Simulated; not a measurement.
# SnMnCo2, r2SCAN: a self-consistent calculation at fixed positions

Program: an electronic-structure code (development build), plane waves with its own PAW datasets. The cell matches entry 1525316 of the Crystallography Open Database, at 1.014 times its volume per atom.

## Input

Lengths are in Å, energies in eV and positions fractional. Keys for the starting density, mixing and convergence are left out.

```yaml
crystal:
  lattice:
    - [0.0, 3.018442, 3.018442]
    - [3.018442, 0.0, 3.018442]
    - [3.018442, 3.018442, 0.0]
  atoms:
    - { symbol: Sn, position: [0.5, 0.5, 0.5] }
    - { symbol: Mn, position: [0.0, 0.0, 0.0] }
    - { symbol: Co, position: [0.25, 0.25, 0.25] }
    - { symbol: Co, position: [0.75, 0.75, 0.75] }
kpoints:
  mp_grid: { grid: [5, 5, 5], shift: [0.0, 0.0, 0.0] }
magnetization:
  spin_polarized: false
scf:
  occupations: { method: gaussian, width: 0.04 }
  lower_state_search: "off"
hamiltonian:
  pseudopotentials: { kind: paw }
  xc: r2scan
basis:
  ecutwfc: 500
```

## Result

- Free energy: -20202.8428 eV per cell, -5050.7107 eV per atom (its zero depends on the PAW datasets)
- Energy extrapolated to zero smearing: -20202.8356 eV per cell
- Valence electrons: 63
- k-points at the start of the run: 10
- Spin: not polarised

Electrons near each atom are the smooth valence density's integral over a sphere (radii in Å: Sn 1.40, Mn 1.40, Co 1.39). The spheres may overlap, only waves up to 11 Å⁻¹ are summed, and the values aren't ionic charges.

| Atom | Electrons |
|---|---|
| Sn 1 | 12.60 |
| Mn 2 | 14.56 |
| Co 3 | 16.79 |
| Co 4 | 16.79 |

Long-wave Fourier components of the smooth valence density, as its integral over the cell times exp(-iG·r), in electrons:

| h k l | d, Å | Re | Im |
|---|---|---|---|
| 0 0 1 | 3.485 | 2.15 | 0.00 |
| 0 1 0 | 3.485 | 2.15 | 0.00 |
| 1 0 0 | 3.485 | 2.15 | 0.00 |
| 1 1 1 | 3.485 | 2.15 | 0.00 |
| 0 1 1 | 3.018 | -6.74 | 0.00 |
| 1 0 1 | 3.018 | -6.74 | 0.00 |
| 1 1 0 | 3.018 | -6.74 | 0.00 |
| 0 1 -1 | 2.134 | 33.8 | 0.00 |
| 1 0 -1 | 2.134 | 33.8 | 0.00 |
| 1 1 2 | 2.134 | 33.8 | 0.00 |
| 1 2 1 | 2.134 | 33.8 | 0.00 |
| 1 -1 0 | 2.134 | 33.8 | 0.00 |
| 2 1 1 | 2.134 | 33.8 | 0.00 |
| 0 1 2 | 1.820 | 2.14 | 0.00 |

This state isn't known to be the ground state.
